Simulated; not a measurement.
# WTl, r2SCANh: a self-consistent calculation at fixed positions

Program: an electronic-structure code (development build), plane waves with its own PAW datasets. The system is an isolated atom, molecule or cluster in a periodic box.

## Input

Lengths are in Å, energies in eV and positions fractional. Keys for the starting density, mixing and convergence are left out.

```yaml
crystal:
  lattice:
    - [9.883815, 0.0, 0.0]
    - [0.0, 11.090196, 0.0]
    - [0.0, 0.0, 11.162716]
  atoms:
    - { symbol: W, position: [0.414559412, 0.362986611, 0.356531692], spin: 4.0 }
    - { symbol: Tl, position: [0.585440588, 0.637013389, 0.643468308], spin: -1.0 }
kpoints:
  mp_grid: { grid: [1, 1, 1], shift: [0, 0, 0] }
magnetization:
  spin_polarized: true
scf:
  occupations: { method: fermi_dirac, width: 0.0173 }
hamiltonian:
  pseudopotentials: { kind: paw }
  xc: r2scanh
basis:
  ecutwfc: 500
```

## Result

- Free energy: -21843.6723 eV per cell, -10921.8361 eV per atom (its zero depends on the PAW datasets)
- Valence electrons: 27
- k-points at the start of the run: 1
- Spin: collinear
- Total spin moment of the cell: about 5.0 μB

Electrons near each atom are the smooth valence density's integral over a sphere (radii in Å: W 1.40, Tl 1.40). The spheres may overlap, only waves up to 11 Å⁻¹ are summed, and the values aren't ionic charges. The spin moments are the program's own, from other spheres that don't overlap.

| Atom | Electrons | Spin moment, μB |
|---|---|---|
| W 1 | 12.08 | 5.41 |
| Tl 2 | 11.13 | -0.52 |

Long-wave Fourier components of the smooth valence density, as its integral over the cell times exp(-iG·r), in electrons:

| h k l | d, Å | Re | Im |
|---|---|---|---|
| 0 0 1 | 11.163 | -15.9 | -0.94 |
| 0 1 0 | 11.090 | -16.7 | -0.91 |
| 1 0 0 | 9.884 | -21.7 | -0.57 |
| 0 1 1 | 7.867 | -4.49 | 1.24 |
| 0 1 -1 | 7.867 | 24.3 | -0.04 |
| 1 0 1 | 7.400 | 3.19 | 1.12 |
| 1 0 -1 | 7.400 | 22.4 | -0.34 |
| 1 1 0 | 7.379 | 4.15 | 1.11 |
| 1 -1 0 | 7.379 | 22.7 | -0.31 |
| 1 1 1 | 6.155 | 14.8 | -0.93 |
| 1 1 -1 | 6.155 | -20.1 | -0.42 |
| 1 -1 1 | 6.155 | -19.1 | -0.48 |
| 1 -1 -1 | 6.155 | -7.72 | 0.90 |
| 0 0 2 | 5.581 | -4.98 | 0.97 |

This state isn't known to be the ground state.
